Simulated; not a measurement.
# Cs4Cu4S16, r2SCAN: a self-consistent calculation at fixed positions

Program: an electronic-structure code (development build), plane waves with its own PAW datasets. The cell is disordered. It was generated, and needn't be a real material.

## Input

Lengths are in Å, energies in eV and positions fractional. Keys for the starting density, mixing and convergence are left out.

```yaml
crystal:
  lattice:
    - [9.624092, 0.197648, 0.837419]
    - [1.267385, 7.609485, 1.723807]
    - [0.418332, -0.642899, 8.890842]
  atoms:
    - { symbol: Cs, position: [0.827002, 0.495851, 0.803696] }
    - { symbol: Cs, position: [0.296279, 0.151967, 0.681539] }
    - { symbol: Cs, position: [0.313913, 0.452451, 0.049359] }
    - { symbol: Cs, position: [0.99179, 0.105806, 0.160491] }
    - { symbol: Cu, position: [0.124569, 0.877839, 0.50992] }
    - { symbol: Cu, position: [0.570891, 0.717032, 0.097637] }
    - { symbol: Cu, position: [0.490414, 0.498387, 0.674663] }
    - { symbol: Cu, position: [0.416331, 0.595661, 0.374223] }
    - { symbol: S, position: [0.386282, 0.075456, 0.300093] }
    - { symbol: S, position: [0.891493, 0.911183, 0.714648] }
    - { symbol: S, position: [0.567417, 0.799975, 0.538277] }
    - { symbol: S, position: [0.959858, 0.185168, 0.569873] }
    - { symbol: S, position: [0.854828, 0.819171, 0.448075] }
    - { symbol: S, position: [0.717581, 0.551562, 0.403707] }
    - { symbol: S, position: [0.67331, 0.965297, 0.264553] }
    - { symbol: S, position: [0.869991, 0.602158, 0.152415] }
    - { symbol: S, position: [0.031496, 0.764856, 0.945457] }
    - { symbol: S, position: [0.646675, 0.179748, 0.746606] }
    - { symbol: S, position: [0.58928, 0.877538, 0.808358] }
    - { symbol: S, position: [0.083623, 0.677395, 0.307723] }
    - { symbol: S, position: [0.113254, 0.353437, 0.381197] }
    - { symbol: S, position: [0.645541, 0.20067, 0.035064] }
    - { symbol: S, position: [0.774386, 0.903231, 0.984677] }
    - { symbol: S, position: [0.348254, 0.981894, 0.051908] }
kpoints:
  mp_grid: { grid: [2, 3, 2], shift: [0.5, 0.0, 0.5] }
magnetization:
  spin_polarized: false
scf:
  occupations: { method: fermi_dirac, width: 0.0254 }
  lower_state_search: "off"
hamiltonian:
  pseudopotentials: { kind: paw }
  xc: r2scan
basis:
  ecutwfc: 500
```

## Result

- Free energy: -63751.3548 eV per cell, -2656.3065 eV per atom (its zero depends on the PAW datasets)
- Energy extrapolated to zero smearing: -63751.3430 eV per cell
- Valence electrons: 208
- k-points at the start of the run: 6
- Spin: not polarised

Electrons near each atom are the smooth valence density's integral over a sphere (radii in Å: Cs 1.40, Cu 1.40, S 1.32). The spheres may overlap, only waves up to 11 Å⁻¹ are summed, and the values aren't ionic charges.

| Atom | Electrons |
|---|---|
| Cs 1 | 6.72 |
| Cs 2 | 6.70 |
| Cs 3 | 6.69 |
| Cs 4 | 6.70 |
| Cu 5 | 17.98 |
| Cu 6 | 17.99 |
| Cu 7 | 18.02 |
| Cu 8 | 17.91 |
| S 9 | 4.96 |
| S 10 | 5.07 |
| S 11 | 5.01 |
| S 12 | 5.07 |
| S 13 | 5.02 |
| S 14 | 4.97 |
| S 15 | 5.02 |
| S 16 | 5.04 |
| S 17 | 5.09 |
| S 18 | 5.03 |
| S 19 | 5.07 |
| S 20 | 5.02 |
| S 21 | 5.05 |
| S 22 | 5.06 |
| S 23 | 5.09 |
| S 24 | 5.01 |

Long-wave Fourier components of the smooth valence density, as its integral over the cell times exp(-iG·r), in electrons:

| h k l | d, Å | Re | Im |
|---|---|---|---|
| 1 0 0 | 9.419 | -27.1 | 4.64 |
| 0 0 1 | 8.768 | -17.0 | -10.7 |
| 0 1 0 | 7.679 | -4.73 | 41.8 |
| 1 0 1 | 6.779 | -18.8 | 22.2 |
| 1 1 0 | 6.564 | 23.7 | -8.55 |
| 0 1 1 | 6.200 | 23.3 | -3.16 |
| 1 0 -1 | 6.109 | -0.51 | 24.8 |
| 1 1 1 | 5.798 | -42.1 | 11.5 |
| 1 -1 0 | 5.484 | 40.0 | 10.7 |
| 0 1 -1 | 5.429 | -14.6 | -6.50 |
| 1 1 -1 | 4.840 | -23.4 | -8.05 |
| 1 -1 -1 | 4.723 | -32.6 | 5.73 |
| 2 0 0 | 4.710 | 31.0 | -6.93 |
| 1 -1 1 | 4.579 | 7.93 | 15.3 |

This state isn't known to be the ground state.
